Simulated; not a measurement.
# Se2OsSc6, PBE: a self-consistent calculation at fixed positions

Program: an electronic-structure code (development build), plane waves with its own PAW datasets. The cell is a known structure type with other elements put in, then strained and with its atoms displaced. It was generated, and needn't be a real material.

## Input

Lengths are in Å, energies in eV and positions fractional. Keys for the starting density, mixing and convergence are left out.

```yaml
crystal:
  lattice:
    - [7.623365, 0.00179, 0.005091]
    - [-3.810133, 6.520497, 0.040826]
    - [0.002579, 0.025372, 3.798202]
  atoms:
    - { symbol: Se, position: [0.328133, 0.683277, 0.061476] }
    - { symbol: Se, position: [0.653601, 0.305838, 0.973228] }
    - { symbol: Os, position: [0.010083, 0.01073, 0.52819] }
    - { symbol: Sc, position: [0.615194, 0.994371, 0.531074] }
    - { symbol: Sc, position: [0.392588, 0.397739, 0.48188] }
    - { symbol: Sc, position: [0.981728, 0.610926, 0.531836] }
    - { symbol: Sc, position: [0.229137, 0.982216, 0.963204] }
    - { symbol: Sc, position: [0.758967, 0.739452, 0.032602] }
    - { symbol: Sc, position: [0.017984, 0.25158, 0.972187] }
kpoints:
  mp_grid: { grid: [3, 3, 5], shift: [0.0, 0.0, 0.5] }
magnetization:
  spin_polarized: false
scf:
  occupations: { method: fermi_dirac }
  lower_state_search: "off"
hamiltonian:
  pseudopotentials: { kind: paw }
  xc: pbe
basis:
  ecutwfc: 420
```

## Result

- Free energy: -35144.3800 eV per cell, -3904.9311 eV per atom (its zero depends on the PAW datasets)
- Energy extrapolated to zero smearing: -35144.2436 eV per cell
- Valence electrons: 114
- k-points at the start of the run: 23
- Spin: not polarised

Electrons near each atom are the smooth valence density's integral over a sphere (radii in Å: Se 1.40, Os 1.40, Sc 1.40). The spheres may overlap, only waves up to 11 Å⁻¹ are summed, and the values aren't ionic charges.

| Atom | Electrons |
|---|---|
| Se 1 | 15.08 |
| Se 2 | 15.07 |
| Os 3 | 15.06 |
| Sc 4 | 9.47 |
| Sc 5 | 9.48 |
| Sc 6 | 9.54 |
| Sc 7 | 9.85 |
| Sc 8 | 9.67 |
| Sc 9 | 9.76 |

Long-wave Fourier components of the smooth valence density, as its integral over the cell times exp(-iG·r), in electrons:

| h k l | d, Å | Re | Im |
|---|---|---|---|
| 1 0 0 | 6.583 | 5.28 | -1.34 |
| 1 -1 0 | 6.580 | 3.66 | -1.64 |
| 0 1 0 | 6.521 | 6.66 | 0.47 |
| 2 -1 0 | 3.812 | 21.7 | -3.46 |
| 0 0 1 | 3.798 | 12.5 | 3.05 |
| 1 1 0 | 3.777 | 18.5 | 2.07 |
| 1 -2 0 | 3.776 | 14.4 | 3.51 |
| 0 1 1 | 3.301 | -1.14 | 5.44 |
| 1 0 1 | 3.301 | -13.5 | 3.91 |
| 1 -1 -1 | 3.297 | -18.1 | -1.18 |
| 2 0 0 | 3.291 | 1.51 | -3.58 |
| 2 -2 0 | 3.290 | 3.00 | -0.31 |
| 1 -1 1 | 3.281 | -7.46 | -2.17 |
| 1 0 -1 | 3.279 | -5.85 | -6.12 |

This state isn't known to be the ground state.
